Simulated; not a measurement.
# Ni8Os4, r2SCAN: a self-consistent calculation at fixed positions

Program: an electronic-structure code (development build), plane waves with its own PAW datasets. The cell is disordered. It was generated, and needn't be a real material.

## Input

Lengths are in Å, energies in eV and positions fractional. Keys for the starting density, mixing and convergence are left out.

```yaml
crystal:
  lattice:
    - [6.190003, -1.039353, -0.945943]
    - [-0.678897, 6.11678, 0.833749]
    - [-0.642645, 0.059915, 5.61473]
  atoms:
    - { symbol: Ni, position: [0.131923, 0.764687, 0.687288] }
    - { symbol: Ni, position: [0.834081, 0.378054, 0.610845] }
    - { symbol: Ni, position: [0.906624, 0.029951, 0.877594] }
    - { symbol: Ni, position: [0.27717, 0.502957, 0.509186] }
    - { symbol: Ni, position: [0.30853, 0.155446, 0.830302] }
    - { symbol: Ni, position: [0.621083, 0.009357, 0.120621] }
    - { symbol: Ni, position: [0.018633, 0.748762, 0.226674] }
    - { symbol: Ni, position: [0.990846, 0.129614, 0.429132] }
    - { symbol: Os, position: [0.598119, 0.490447, 0.136187] }
    - { symbol: Os, position: [0.695997, 0.750013, 0.534165] }
    - { symbol: Os, position: [0.392881, 0.104031, 0.40358] }
    - { symbol: Os, position: [0.133165, 0.428263, 0.03846] }
kpoints:
  mp_grid: { grid: [3, 3, 4], shift: [0.0, 0.5, 0.5] }
magnetization:
  spin_polarized: false
scf:
  occupations: { method: fermi_dirac }
  lower_state_search: "off"
hamiltonian:
  pseudopotentials: { kind: paw }
  xc: r2scan
basis:
  ecutwfc: 500
```

## Result

- Free energy: -92337.5392 eV per cell, -7694.7949 eV per atom (its zero depends on the PAW datasets)
- Energy extrapolated to zero smearing: -92337.1398 eV per cell
- Valence electrons: 208
- k-points at the start of the run: 18
- Spin: not polarised

Electrons near each atom are the smooth valence density's integral over a sphere (radii in Å: Ni 1.38, Os 1.40). The spheres may overlap, only waves up to 11 Å⁻¹ are summed, and the values aren't ionic charges.

| Atom | Electrons |
|---|---|
| Ni 1 | 17.48 |
| Ni 2 | 17.43 |
| Ni 3 | 17.48 |
| Ni 4 | 17.41 |
| Ni 5 | 17.46 |
| Ni 6 | 17.34 |
| Ni 7 | 17.37 |
| Ni 8 | 17.56 |
| Os 9 | 14.36 |
| Os 10 | 14.49 |
| Os 11 | 14.38 |
| Os 12 | 14.46 |

Long-wave Fourier components of the smooth valence density, as its integral over the cell times exp(-iG·r), in electrons:

| h k l | d, Å | Re | Im |
|---|---|---|---|
| 0 1 0 | 5.925 | 11.3 | -9.39 |
| 1 0 0 | 5.919 | 28.4 | -7.99 |
| 0 0 1 | 5.435 | -18.3 | -0.15 |
| 1 -1 0 | 4.865 | 8.16 | 0.53 |
| 1 0 -1 | 4.554 | -19.8 | -8.53 |
| 1 -1 -1 | 4.208 | -0.82 | 0.11 |
| 0 1 1 | 4.193 | 21.7 | -3.10 |
| 0 1 -1 | 3.841 | 7.34 | -7.33 |
| 1 1 0 | 3.732 | -2.37 | 21.5 |
| 1 0 1 | 3.614 | 3.42 | 19.5 |
| 1 -1 1 | 3.232 | 5.29 | -0.76 |
| 1 1 -1 | 3.212 | -22.5 | 7.70 |
| 1 -2 0 | 2.976 | -6.74 | 3.69 |
| 2 -1 0 | 2.973 | -15.1 | 7.95 |

This state isn't known to be the ground state.
